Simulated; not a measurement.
# BNdPd3, PBE: a self-consistent calculation at fixed positions

Program: an electronic-structure code (development build), plane waves with its own PAW datasets. The cell is a crystal's, with a point defect. It was generated, and needn't be a real material.

## Input

Lengths are in Å, energies in eV and positions fractional. Keys for the starting density, mixing and convergence are left out.

```yaml
crystal:
  lattice:
    - [4.203068, -0.008986, 0.035186]
    - [-0.008986, 4.267988, -0.050864]
    - [0.035186, -0.050864, 4.208289]
  atoms:
    - { symbol: B, position: [0.502457, 0.493017, 0.500814] }
    - { symbol: Nd, position: [0.010393, 0.997118, 0.995865] }
    - { symbol: Pd, position: [0.997868, 0.501755, 0.509752] }
    - { symbol: Pd, position: [0.505775, 0.995508, 0.487027] }
    - { symbol: Pd, position: [0.504509, 0.504298, 0.99875] }
kpoints:
  mp_grid: { grid: [4, 4, 4], shift: [0.0, 0.0, 0.5] }
magnetization:
  spin_polarized: false
scf:
  occupations: { method: fermi_dirac }
  lower_state_search: "off"
hamiltonian:
  pseudopotentials: { kind: paw }
  xc: pbe
basis:
  ecutwfc: 420
```

## Result

- Free energy: -28406.1875 eV per cell, -5681.2375 eV per atom (its zero depends on the PAW datasets)
- Energy extrapolated to zero smearing: -28405.8649 eV per cell
- Valence electrons: 71
- k-points at the start of the run: 32
- Spin: not polarised

Electrons near each atom are the smooth valence density's integral over a sphere (radii in Å: B 1.15, Nd 1.40, Pd 1.40). The spheres may overlap, only waves up to 11 Å⁻¹ are summed, and the values aren't ionic charges.

| Atom | Electrons |
|---|---|
| B 1 | 3.26 |
| Nd 2 | 11.65 |
| Pd 3 | 17.60 |
| Pd 4 | 17.58 |
| Pd 5 | 17.60 |

Long-wave Fourier components of the smooth valence density, as its integral over the cell times exp(-iG·r), in electrons:

| h k l | d, Å | Re | Im |
|---|---|---|---|
| 0 1 0 | 4.267 | -7.12 | 1.03 |
| 0 0 1 | 4.207 | -7.04 | 0.08 |
| 1 0 0 | 4.203 | -7.12 | 0.54 |
| 0 1 -1 | 3.032 | -3.74 | 1.66 |
| 1 -1 0 | 3.000 | -3.77 | -0.18 |
| 1 0 1 | 2.998 | -3.76 | 1.04 |
| 1 1 0 | 2.988 | -3.80 | -0.84 |
| 0 1 1 | 2.961 | -3.75 | -1.54 |
| 1 0 -1 | 2.949 | -3.85 | -2.40 |
| 1 -1 1 | 2.477 | 33.1 | -0.34 |
| 1 1 -1 | 2.442 | 32.5 | -1.24 |
| 1 1 1 | 2.431 | 32.4 | -0.43 |
| 1 -1 -1 | 2.410 | 31.9 | -1.11 |
| 0 2 0 | 2.134 | 28.5 | 0.03 |

This state isn't known to be the ground state.
